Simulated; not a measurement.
# Mg2N6H6Na2, a composed functional: a self-consistent calculation at fixed positions

Program: an electronic-structure code (development build), plane waves with its own PAW datasets. The cell is a known structure type with other elements put in, then strained and with its atoms displaced. It was generated, and needn't be a real material.

## Input

Lengths are in Å, energies in eV and positions fractional. Keys for the starting density, mixing and convergence are left out.

```yaml
crystal:
  lattice:
    - [6.505628, 0.012636, 0.050451]
    - [-3.241871, 5.650477, 0.082888]
    - [-3.200218, 2.000401, 6.264149]
  atoms:
    - { symbol: Mg, position: [0.984763, 0.025796, 0.981637] }
    - { symbol: Mg, position: [0.509117, 0.517542, 0.482465] }
    - { symbol: "N", position: [0.427029, 0.291219, 0.28603] }
    - { symbol: "N", position: [0.717079, 0.823562, 0.328183] }
    - { symbol: "N", position: [0.172781, 0.589382, 0.321034] }
    - { symbol: "N", position: [0.553035, 0.718946, 0.673717] }
    - { symbol: "N", position: [0.267349, 0.108677, 0.706] }
    - { symbol: "N", position: [0.868642, 0.455534, 0.690273] }
    - { symbol: H, position: [0.295783, 0.162543, 0.160335] }
    - { symbol: H, position: [0.818107, 0.921701, 0.193284] }
    - { symbol: H, position: [0.053308, 0.717846, 0.169004] }
    - { symbol: H, position: [0.700559, 0.812758, 0.800676] }
    - { symbol: H, position: [0.184501, 0.081292, 0.811997] }
    - { symbol: H, position: [0.916333, 0.289543, 0.83403] }
    - { symbol: Na, position: [0.19197, 0.797687, 0.580869] }
    - { symbol: Na, position: [0.807941, 0.193502, 0.432941] }
kpoints:
  mp_grid: { grid: [4, 4, 3], shift: [0.0, 0.5, 0.0] }
magnetization:
  spin_polarized: false
scf:
  occupations: { method: fermi_dirac }
  lower_state_search: "off"
hamiltonian:
  pseudopotentials: { kind: paw }
  xc: { exchange: r2scan, correlation: pbe }
basis:
  ecutwfc: 500
```

## Result

- Free energy: -9218.0348 eV per cell, -576.1272 eV per atom (its zero depends on the PAW datasets)
- Energy extrapolated to zero smearing: -9217.7638 eV per cell
- Valence electrons: 74
- k-points at the start of the run: 24
- Spin: not polarised

Electrons near each atom are the smooth valence density's integral over a sphere (radii in Å: Mg 1.40, N 1.02, H 0.66, Na 1.40). The spheres may overlap, only waves up to 11 Å⁻¹ are summed, and the values aren't ionic charges.

| Atom | Electrons |
|---|---|
| Mg 1 | 8.83 |
| Mg 2 | 9.39 |
| N 3 | 4.47 |
| N 4 | 4.64 |
| N 5 | 4.49 |
| N 6 | 4.58 |
| N 7 | 4.68 |
| N 8 | 4.58 |
| H 9 | 0.70 |
| H 10 | 0.79 |
| H 11 | 0.70 |
| H 12 | 0.80 |
| H 13 | 0.99 |
| H 14 | 0.83 |
| Na 15 | 8.38 |
| Na 16 | 8.23 |

Long-wave Fourier components of the smooth valence density, as its integral over the cell times exp(-iG·r), in electrons:

| h k l | d, Å | Re | Im |
|---|---|---|---|
| 0 0 1 | 6.249 | -23.0 | 0.87 |
| 1 0 0 | 5.456 | 2.42 | 0.09 |
| 1 -1 -1 | 5.401 | 3.11 | 1.92 |
| 0 1 0 | 5.356 | 1.84 | 2.25 |
| 0 1 1 | 4.926 | 10.3 | -1.94 |
| 1 -1 0 | 4.814 | 8.99 | 2.07 |
| 1 0 -1 | 4.769 | 9.23 | -4.10 |
| 1 0 1 | 3.666 | 16.3 | 2.46 |
| 1 -1 -2 | 3.612 | 16.0 | 0.91 |
| 0 1 -1 | 3.542 | 16.7 | -7.06 |
| 1 1 0 | 3.266 | 18.5 | -2.82 |
| 1 -2 -1 | 3.256 | 16.1 | 2.39 |
| 2 -1 -1 | 3.252 | 17.7 | 1.66 |
| 0 1 2 | 3.182 | 13.3 | -0.72 |

This state isn't known to be the ground state.
